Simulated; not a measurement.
# BaHfB2Sn6, HSE06: a self-consistent calculation at fixed positions

Program: an electronic-structure code (development build), plane waves with its own PAW datasets. The cell is a known structure type with other elements put in, at an estimated volume. It was generated, and needn't be a real material.

## Input

Lengths are in Å, energies in eV and positions fractional. Keys for the starting density, mixing and convergence are left out.

```yaml
crystal:
  lattice:
    - [3.197392, 5.538045, 0.0]
    - [-3.197392, 5.538045, 0.0]
    - [-3.197392, 1.846011, 6.956463]
  atoms:
    - { symbol: Ba, position: [0.0, 0.0, 0.0] }
    - { symbol: Hf, position: [0.5, 0.0, 0.5] }
    - { symbol: B, position: [0.7658, 0.4684, 0.2974] }
    - { symbol: B, position: [0.2342, 0.5316, 0.7026] }
    - { symbol: Sn, position: [0.0767, 0.2869, 0.2905] }
    - { symbol: Sn, position: [0.6364, 0.7862, 0.2905] }
    - { symbol: Sn, position: [0.5774, 0.3459, 0.2905] }
    - { symbol: Sn, position: [0.9233, 0.7131, 0.7095] }
    - { symbol: Sn, position: [0.3636, 0.2138, 0.7095] }
    - { symbol: Sn, position: [0.4226, 0.6541, 0.7095] }
kpoints:
  mp_grid: { grid: [2, 2, 2], shift: [0, 0, 0] }
magnetization:
  spin_polarized: false
scf:
  occupations: { method: fermi_dirac }
hamiltonian:
  pseudopotentials: { kind: paw }
  xc: hse06
basis:
  ecutwfc: 420
```

## Result

The hybrid ran on the mesh above. Its free energy and density were then corrected to a 4×4×3 mesh, by adding the change that a PBE run showed between the two meshes.

- Free energy: -58135.6645 eV per cell, -5813.5665 eV per atom (its zero depends on the PAW datasets)
- Valence electrons: 126
- k-points at the start of the run: 4
- Spin: not polarised

Electrons near each atom are the smooth valence density's integral over a sphere (radii in Å: Ba 1.40, Hf 1.40, B 1.15, Sn 1.40). The spheres may overlap, only waves up to 11 Å⁻¹ are summed, and the values aren't ionic charges.

| Atom | Electrons |
|---|---|
| Ba 1 | 7.33 |
| Hf 2 | 25.15 |
| B 3 | 4.54 |
| B 4 | 4.54 |
| Sn 5 | 12.93 |
| Sn 6 | 12.93 |
| Sn 7 | 12.93 |
| Sn 8 | 12.93 |
| Sn 9 | 12.93 |
| Sn 10 | 12.93 |

Long-wave Fourier components of the smooth valence density, as its integral over the cell times exp(-iG·r), in electrons:

| h k l | d, Å | Re | Im |
|---|---|---|---|
| 0 0 1 | 6.957 | -36.5 | 0.00 |
| 1 0 0 | 5.353 | -30.7 | 0.00 |
| 0 1 1 | 5.353 | -30.7 | 0.00 |
| 1 1 0 | 5.353 | -30.7 | 0.00 |
| 0 1 0 | 4.892 | 11.0 | 0.00 |
| 1 0 -1 | 4.892 | 11.0 | 0.00 |
| 1 1 1 | 4.892 | 10.9 | 0.00 |
| 1 0 1 | 3.797 | 46.0 | 0.00 |
| 0 1 2 | 3.797 | 46.0 | 0.00 |
| 1 1 -1 | 3.797 | 46.0 | 0.00 |
| 0 0 2 | 3.478 | -27.4 | 0.00 |
| 0 1 -1 | 3.333 | 3.77 | 0.00 |
| 1 0 -2 | 3.333 | 3.79 | 0.00 |
| 1 1 2 | 3.333 | 3.78 | 0.00 |

This state isn't known to be the ground state.
